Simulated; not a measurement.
# NaBa2ReO6, PBE: a self-consistent calculation at fixed positions

Program: an electronic-structure code (development build), plane waves with its own PAW datasets. The cell is strained, with displaced atoms. It was generated, and needn't be a real material.

## Input

Lengths are in Å, energies in eV and positions fractional. Keys for the starting density, mixing and convergence are left out.

```yaml
crystal:
  lattice:
    - [0.080799, 4.089407, 4.099308]
    - [4.108566, 0.09824, 4.081867]
    - [4.214047, 4.177446, -0.00724]
  atoms:
    - { symbol: Na, position: [0.517713, 0.475763, 0.49589] }
    - { symbol: Ba, position: [0.233612, 0.25922, 0.245349] }
    - { symbol: Ba, position: [0.736027, 0.751036, 0.775642] }
    - { symbol: Re, position: [0.98094, 0.022967, 0.026214] }
    - { symbol: O, position: [0.778424, 0.265687, 0.232279] }
    - { symbol: O, position: [0.233312, 0.800376, 0.20206] }
    - { symbol: O, position: [0.224196, 0.733156, 0.848123] }
    - { symbol: O, position: [0.809443, 0.205244, 0.782793] }
    - { symbol: O, position: [0.197621, 0.221005, 0.825268] }
    - { symbol: O, position: [0.791009, 0.743659, 0.219217] }
kpoints:
  mp_grid: { grid: [4, 4, 4], shift: [0.5, 0.0, 0.5] }
magnetization:
  spin_polarized: false
scf:
  occupations: { method: fermi_dirac, width: 0.0813 }
  lower_state_search: "off"
hamiltonian:
  pseudopotentials: { kind: paw }
  xc: pbe
basis:
  ecutwfc: 420
```

## Result

- Free energy: -27663.5029 eV per cell, -2766.3503 eV per atom (its zero depends on the PAW datasets)
- Energy extrapolated to zero smearing: -27663.5029 eV per cell
- Valence electrons: 80
- k-points at the start of the run: 32
- Spin: not polarised

Electrons near each atom are the smooth valence density's integral over a sphere (radii in Å: Na 1.40, Ba 1.40, Re 1.40, O 0.95). The spheres may overlap, only waves up to 11 Å⁻¹ are summed, and the values aren't ionic charges.

| Atom | Electrons |
|---|---|
| Na 1 | 8.77 |
| Ba 2 | 7.43 |
| Ba 3 | 7.39 |
| Re 4 | 16.11 |
| O 5 | 5.80 |
| O 6 | 5.86 |
| O 7 | 5.73 |
| O 8 | 5.87 |
| O 9 | 5.93 |
| O 10 | 5.71 |

Long-wave Fourier components of the smooth valence density, as its integral over the cell times exp(-iG·r), in electrons:

| h k l | d, Å | Re | Im |
|---|---|---|---|
| 0 0 1 | 4.810 | 14.6 | -3.53 |
| 1 1 1 | 4.799 | 5.69 | -2.94 |
| 1 0 0 | 4.675 | 10.9 | 1.89 |
| 0 1 0 | 4.648 | 5.78 | -2.53 |
| 0 1 1 | 4.118 | 17.1 | 1.79 |
| 1 1 0 | 4.094 | 17.7 | -3.71 |
| 1 0 1 | 4.081 | 18.2 | -4.38 |
| 1 1 2 | 2.967 | 14.0 | 0.72 |
| 1 0 -1 | 2.912 | 14.5 | -2.47 |
| 1 2 1 | 2.894 | 11.4 | -1.19 |
| 2 1 1 | 2.894 | 13.0 | -1.04 |
| 0 1 -1 | 2.886 | 12.8 | 1.70 |
| 1 -1 0 | 2.835 | 12.0 | 1.39 |
| 0 1 2 | 2.515 | 0.93 | -2.54 |

This state isn't known to be the ground state.
